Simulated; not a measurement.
# Ca4C6Li2H2, r2SCAN: a self-consistent calculation at fixed positions

Program: an electronic-structure code (development build), plane waves with its own PAW datasets. The cell is strained, with displaced atoms. It was generated, and needn't be a real material.

## Input

Lengths are in Å, energies in eV and positions fractional. Keys for the starting density, mixing and convergence are left out.

```yaml
crystal:
  lattice:
    - [6.791808, 0.093791, -0.083321]
    - [0.093791, 6.722232, -0.075684]
    - [-0.045812, -0.041613, 3.816551]
  atoms:
    - { symbol: Ca, position: [0.174, 0.702467, 0.499322] }
    - { symbol: Ca, position: [0.321928, 0.197424, 0.50115] }
    - { symbol: Ca, position: [0.828512, 0.322244, 0.498051] }
    - { symbol: Ca, position: [0.66628, 0.812426, 0.510641] }
    - { symbol: C, position: [0.650163, 0.129363, 0.024835] }
    - { symbol: C, position: [0.873308, 0.641268, 0.021846] }
    - { symbol: C, position: [0.366112, 0.88253, 0.027866] }
    - { symbol: C, position: [0.120491, 0.353134, 0.010708] }
    - { symbol: C, position: [0.00749, 0.485382, 0.99268] }
    - { symbol: C, position: [0.506221, 0.006174, 0.989661] }
    - { symbol: Li, position: [0.011339, 0.014607, 0.969331] }
    - { symbol: Li, position: [0.513399, 0.518134, 0.992065] }
    - { symbol: H, position: [0.002708, 0.984856, 0.500251] }
    - { symbol: H, position: [0.488991, 0.509695, 0.480699] }
kpoints:
  mp_grid: { grid: [3, 3, 5], shift: [0.5, 0.0, 0.5] }
magnetization:
  spin_polarized: false
scf:
  occupations: { method: fermi_dirac }
  lower_state_search: "off"
hamiltonian:
  pseudopotentials: { kind: paw }
  xc: r2scan
basis:
  ecutwfc: 500
```

## Result

- Free energy: -9242.5587 eV per cell, -660.1828 eV per atom (its zero depends on the PAW datasets)
- Energy extrapolated to zero smearing: -9242.5587 eV per cell
- Valence electrons: 72
- k-points at the start of the run: 23
- Spin: not polarised

Electrons near each atom are the smooth valence density's integral over a sphere (radii in Å: Ca 1.40, C 1.06, Li 1.40, H 0.66). The spheres may overlap, only waves up to 11 Å⁻¹ are summed, and the values aren't ionic charges.

| Atom | Electrons |
|---|---|
| Ca 1 | 8.52 |
| Ca 2 | 8.53 |
| Ca 3 | 8.54 |
| Ca 4 | 8.54 |
| C 5 | 4.20 |
| C 6 | 4.07 |
| C 7 | 4.25 |
| C 8 | 4.60 |
| C 9 | 5.04 |
| C 10 | 4.86 |
| Li 11 | 2.85 |
| Li 12 | 2.76 |
| H 13 | 0.68 |
| H 14 | 0.68 |

Long-wave Fourier components of the smooth valence density, as its integral over the cell times exp(-iG·r), in electrons:

| h k l | d, Å | Re | Im |
|---|---|---|---|
| 1 0 0 | 6.788 | 0.65 | -0.03 |
| 0 1 0 | 6.719 | 0.57 | -0.17 |
| 1 1 0 | 4.842 | -11.2 | -1.95 |
| 1 -1 0 | 4.711 | -10.7 | 0.21 |
| 0 0 1 | 3.815 | -6.53 | -0.56 |
| 2 0 0 | 3.394 | -4.49 | -1.23 |
| 1 0 -1 | 3.360 | 0.67 | 0.31 |
| 0 2 0 | 3.360 | -8.99 | 1.44 |
| 0 1 -1 | 3.349 | 0.79 | -1.26 |
| 1 0 1 | 3.292 | 0.38 | 0.80 |
| 0 1 1 | 3.287 | 0.43 | -0.54 |
| 2 1 0 | 3.063 | 9.42 | -0.56 |
| 1 1 -1 | 3.045 | -3.18 | -0.28 |
| 1 2 0 | 3.044 | -6.74 | 2.39 |

This state isn't known to be the ground state.
